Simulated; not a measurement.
# BaCdCl3, r2SCAN with spin-orbit coupling: a self-consistent calculation at fixed positions

Program: an electronic-structure code (development build), plane waves with its own PAW datasets. The cell is a known structure type with other elements put in, at an estimated volume. It was generated, and needn't be a real material.

## Input

Lengths are in Å, energies in eV and positions fractional. Keys for the starting density, mixing and convergence are left out.

```yaml
crystal:
  lattice:
    - [5.109924, 0.0, 0.0]
    - [0.0, 5.109924, 0.0]
    - [0.0, 0.0, 5.109924]
  atoms:
    - { symbol: Ba, position: [0.0, 0.0, 0.0] }
    - { symbol: Cd, position: [0.5, 0.5, 0.5] }
    - { symbol: Cl, position: [0.0, 0.5, 0.5] }
    - { symbol: Cl, position: [0.5, 0.0, 0.5] }
    - { symbol: Cl, position: [0.5, 0.5, 0.0] }
kpoints:
  mp_grid: { grid: [4, 4, 4], shift: [0.5, 0.5, 0.5] }
magnetization:
  noncollinear: true
  spin_orbit: true
scf:
  occupations: { method: fermi_dirac }
hamiltonian:
  pseudopotentials: { kind: paw_fr }
  xc: r2scan
basis:
  ecutwfc: 500
```

## Result

- Free energy: -17468.6958 eV per cell, -3493.7392 eV per atom (its zero depends on the PAW datasets)
- Energy extrapolated to zero smearing: -17468.6554 eV per cell
- Valence electrons: 51
- k-points at the start of the run: 4
- Spin: spinor wavefunctions, with every site's spin moment under 0.01 μB

Electrons near each atom are the smooth valence density's integral over a sphere (radii in Å: Ba 1.40, Cd 1.40, Cl 1.28). The spheres may overlap, only waves up to 11 Å⁻¹ are summed, and the values aren't ionic charges.

| Atom | Electrons |
|---|---|
| Ba 1 | 7.29 |
| Cd 2 | 18.85 |
| Cl 3 | 6.28 |
| Cl 4 | 6.28 |
| Cl 5 | 6.28 |

Long-wave Fourier components of the smooth valence density, as its integral over the cell times exp(-iG·r), in electrons:

| h k l | d, Å | Re | Im |
|---|---|---|---|
| 0 0 1 | 5.110 | -16.3 | 0.00 |
| 0 1 0 | 5.110 | -16.3 | 0.00 |
| 1 0 0 | 5.110 | -16.3 | 0.00 |
| 0 1 1 | 3.613 | 15.1 | 0.00 |
| 0 1 -1 | 3.613 | 15.1 | 0.00 |
| 1 0 1 | 3.613 | 15.1 | 0.00 |
| 1 0 -1 | 3.613 | 15.1 | 0.00 |
| 1 1 0 | 3.613 | 15.1 | 0.00 |
| 1 -1 0 | 3.613 | 15.1 | 0.00 |
| 1 1 1 | 2.950 | 0.28 | 0.00 |
| 1 1 -1 | 2.950 | 0.28 | 0.00 |
| 1 -1 1 | 2.950 | 0.28 | 0.00 |
| 1 -1 -1 | 2.950 | 0.28 | 0.00 |
| 0 0 2 | 2.555 | 22.5 | 0.00 |

This state isn't known to be the ground state.
